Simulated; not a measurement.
# Ir4Cd12, a composed functional: a self-consistent calculation at fixed positions

Program: an electronic-structure code (development build), plane waves with its own PAW datasets. The cell is a slab in vacuum. It was generated, and needn't be a real material.

## Input

Lengths are in Å, energies in eV and positions fractional. Keys for the starting density, mixing and convergence are left out.

```yaml
crystal:
  lattice:
    - [4.52085, 0.0, 0.0]
    - [-2.566329, -9.319575, 0.0]
    - [0.0, 0.0, 24.72829729]
  atoms:
    - { symbol: Ir, position: [0.123476, 0.255163, 0.34373576] }
    - { symbol: Ir, position: [0.171816, 0.341125, 0.50855525] }
    - { symbol: Ir, position: [0.889658, 0.799449, 0.38085665] }
    - { symbol: Ir, position: [0.938381, 0.902113, 0.55304372] }
    - { symbol: Cd, position: [0.03795, 0.080236, 0.44383212] }
    - { symbol: Cd, position: [0.072601, 0.19345, 0.61319813] }
    - { symbol: Cd, position: [0.517336, 0.019174, 0.36018417] }
    - { symbol: Cd, position: [0.543543, 0.140618, 0.52418824] }
    - { symbol: Cd, position: [0.236291, 0.547797, 0.40481308] }
    - { symbol: Cd, position: [0.331628, 0.664982, 0.57201081] }
    - { symbol: Cd, position: [0.776123, 0.602737, 0.48260896] }
    - { symbol: Cd, position: [0.823982, 0.717645, 0.65626424] }
    - { symbol: Cd, position: [0.652656, 0.319229, 0.42007131] }
    - { symbol: Cd, position: [0.685518, 0.423084, 0.58530425] }
    - { symbol: Cd, position: [0.427461, 0.834747, 0.47272415] }
    - { symbol: Cd, position: [0.476634, 0.940848, 0.63387491] }
kpoints:
  mp_grid: { grid: [4, 2, 1], shift: [0.0, 0.0, 0.0] }
magnetization:
  spin_polarized: false
scf:
  occupations: { method: fermi_dirac }
  lower_state_search: "off"
hamiltonian:
  pseudopotentials: { kind: paw }
  xc: { exchange: { rpbe: 0.56, rpw86: 0.44 }, correlation: pbe }
efield:
  axis: 3
  dipole_correction: true
  amplitude: 0.251
basis:
  ecutwfc: 420
```

## Result

- Free energy: -147255.7662 eV per cell, -9203.4854 eV per atom (its zero depends on the PAW datasets)
- Energy extrapolated to zero smearing: -147255.5513 eV per cell
- Valence electrons: 308
- k-points at the start of the run: 6
- Spin: not polarised

Electrons near each atom are the smooth valence density's integral over a sphere (radii in Å: Ir 1.40, Cd 1.40). The spheres may overlap, only waves up to 11 Å⁻¹ are summed, and the values aren't ionic charges.

| Atom | Electrons |
|---|---|
| Ir 1 | 15.52 |
| Ir 2 | 15.64 |
| Ir 3 | 15.49 |
| Ir 4 | 15.61 |
| Cd 5 | 18.69 |
| Cd 6 | 18.61 |
| Cd 7 | 18.58 |
| Cd 8 | 18.70 |
| Cd 9 | 18.60 |
| Cd 10 | 18.65 |
| Cd 11 | 18.65 |
| Cd 12 | 18.61 |
| Cd 13 | 18.66 |
| Cd 14 | 18.65 |
| Cd 15 | 18.65 |
| Cd 16 | 18.63 |

Long-wave Fourier components of the smooth valence density, as its integral over the cell times exp(-iG·r), in electrons:

| h k l | d, Å | Re | Im |
|---|---|---|---|
| 0 0 1 | 24.728 | -253 | -1.55 |
| 0 0 2 | 12.364 | 123 | 1.99 |
| 0 1 0 | 9.320 | 18.6 | 0.28 |
| 0 1 1 | 8.721 | -30.9 | -0.55 |
| 0 1 -1 | 8.721 | 10.1 | 3.36 |
| 0 0 3 | 8.243 | 0.84 | -1.49 |
| 0 1 2 | 7.442 | 12.9 | -3.53 |
| 0 1 -2 | 7.442 | -27.1 | -5.65 |
| 0 0 4 | 6.182 | -58.3 | 1.17 |
| 0 1 3 | 6.174 | 19.1 | 7.37 |
| 0 1 -3 | 6.174 | 17.8 | 3.31 |
| 0 1 4 | 5.152 | -32.5 | -4.91 |
| 0 1 -4 | 5.152 | 7.66 | 2.30 |
| 0 0 5 | 4.946 | 44.5 | -1.79 |

This state isn't known to be the ground state.
